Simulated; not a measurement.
# Ir3B2Ce, PBE: a self-consistent calculation at fixed positions

Program: an electronic-structure code (development build), plane waves with its own PAW datasets. The cell matches entry 1510964 of the Crystallography Open Database, at 1.012 times its volume per atom.

## Input

Lengths are in Å, energies in eV and positions fractional. Keys for the starting density, mixing and convergence are left out.

```yaml
crystal:
  lattice:
    - [5.54266551, 0.0, 0.0]
    - [-2.77133275, 4.8000889, 0.0]
    - [0.0, 0.0, 3.07858921]
  atoms:
    - { symbol: Ir, position: [0.5, 0.0, 0.5], spin: 1.0 }
    - { symbol: Ir, position: [0.5, 0.5, 0.5], spin: 1.0 }
    - { symbol: Ir, position: [0.0, 0.5, 0.5], spin: 1.0 }
    - { symbol: B, position: [0.3333, 0.6667, 0.0] }
    - { symbol: B, position: [0.6666, 0.3333, 0.0] }
    - { symbol: Ce, position: [0.0, 0.0, 0.0], spin: 1.0 }
kpoints:
  mp_grid: { grid: [4, 4, 6], shift: [0.0, 0.0, 0.5] }
magnetization:
  spin_polarized: true
scf:
  occupations: { method: fermi_dirac }
hamiltonian:
  pseudopotentials: { kind: paw }
  xc: pbe
basis:
  ecutwfc: 420
```

## Result

- Free energy: -42697.4011 eV per cell, -7116.2335 eV per atom (its zero depends on the PAW datasets)
- Energy extrapolated to zero smearing: -42697.3292 eV per cell
- Valence electrons: 69
- k-points at the start of the run: 21
- Spin: collinear
- Total spin moment of the cell: about 0.7 μB

Electrons near each atom are the smooth valence density's integral over a sphere (radii in Å: Ir 1.40, B 1.15, Ce 1.40). The spheres may overlap, only waves up to 11 Å⁻¹ are summed, and the values aren't ionic charges. The spin moments are the program's own, from other spheres that don't overlap.

| Atom | Electrons | Spin moment, μB |
|---|---|---|
| Ir 1 | 16.30 | -0.02 |
| Ir 2 | 16.30 | -0.02 |
| Ir 3 | 16.30 | -0.02 |
| B 4 | 3.17 | 0.00 |
| B 5 | 3.17 | 0.00 |
| Ce 6 | 9.47 | 0.62 |

Long-wave Fourier components of the smooth valence density, as its integral over the cell times exp(-iG·r), in electrons:

| h k l | d, Å | Re | Im |
|---|---|---|---|
| 1 0 0 | 4.800 | -7.77 | 0.00 |
| 1 -1 0 | 4.800 | -7.77 | 0.00 |
| 0 1 0 | 4.800 | -7.77 | 0.00 |
| 0 0 1 | 3.079 | -23.0 | 0.00 |
| 2 -1 0 | 2.771 | -3.01 | 0.00 |
| 1 1 0 | 2.771 | -3.01 | 0.00 |
| 1 -2 0 | 2.771 | -3.01 | 0.00 |
| 1 0 1 | 2.591 | 10.7 | 0.00 |
| 1 0 -1 | 2.591 | 10.7 | 0.00 |
| 1 -1 1 | 2.591 | 10.7 | 0.00 |
| 1 -1 -1 | 2.591 | 10.7 | 0.00 |
| 0 1 1 | 2.591 | 10.7 | 0.00 |
| 0 1 -1 | 2.591 | 10.7 | 0.00 |
| 2 0 0 | 2.400 | 24.7 | 0.00 |

This state isn't known to be the ground state. An open f shell has many self-consistent states, and a run often ends in a higher one.
